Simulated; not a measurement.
# Ni2Si2, PBE: a self-consistent calculation at fixed positions

Program: an electronic-structure code (development build), plane waves with its own PAW datasets. The cell is a crystal's, with a point defect. It was generated, and needn't be a real material.

## Input

Lengths are in Å, energies in eV and positions fractional. Keys for the starting density, mixing and convergence are left out.

```yaml
crystal:
  lattice:
    - [0.043505, 3.905774, -0.053138]
    - [3.911521, 0.043505, 0.0184]
    - [1.95547, 2.0383, -4.680934]
  atoms:
    - { symbol: Ni, position: [0.762403, 0.217571, 0.508161] }
    - { symbol: Ni, position: [0.254632, 0.746218, 0.505393] }
    - { symbol: Si, position: [0.345824, 0.369514, 0.28323] }
    - { symbol: Si, position: [0.639168, 0.595045, 0.751109] }
kpoints:
  mp_grid: { grid: [5, 5, 4], shift: [0.5, 0.5, 0.5] }
magnetization:
  spin_polarized: false
scf:
  occupations: { method: fermi_dirac }
  lower_state_search: "off"
hamiltonian:
  pseudopotentials: { kind: paw }
  xc: pbe
basis:
  ecutwfc: 420
```

## Result

- Free energy: -12950.9171 eV per cell, -3237.7293 eV per atom (its zero depends on the PAW datasets)
- Energy extrapolated to zero smearing: -12950.8779 eV per cell
- Valence electrons: 44
- k-points at the start of the run: 50
- Spin: not polarised

Electrons near each atom are the smooth valence density's integral over a sphere (radii in Å: Ni 1.38, Si 1.40). The spheres may overlap, only waves up to 11 Å⁻¹ are summed, and the values aren't ionic charges.

| Atom | Electrons |
|---|---|
| Ni 1 | 18.06 |
| Ni 2 | 18.04 |
| Si 3 | 3.80 |
| Si 4 | 3.59 |

Long-wave Fourier components of the smooth valence density, as its integral over the cell times exp(-iG·r), in electrons:

| h k l | d, Å | Re | Im |
|---|---|---|---|
| 0 0 1 | 4.662 | -32.2 | 1.39 |
| 1 0 1 | 3.637 | -3.35 | 0.24 |
| 0 1 0 | 3.619 | 0.23 | 0.03 |
| 0 1 1 | 3.594 | -4.15 | -0.17 |
| 1 0 0 | 3.566 | -1.10 | -0.14 |
| 1 1 1 | 2.794 | -24.5 | -0.37 |
| 1 -1 0 | 2.732 | -23.8 | 4.21 |
| 1 0 2 | 2.465 | 1.83 | -0.26 |
| 0 1 -1 | 2.445 | -1.60 | -0.22 |
| 0 1 2 | 2.422 | 2.55 | -0.03 |
| 1 1 2 | 2.410 | 23.9 | -0.60 |
| 1 0 -1 | 2.400 | 0.36 | 0.13 |
| 1 -1 1 | 2.385 | 23.2 | -4.96 |
| 1 1 0 | 2.384 | 23.7 | 1.42 |

This state isn't known to be the ground state.
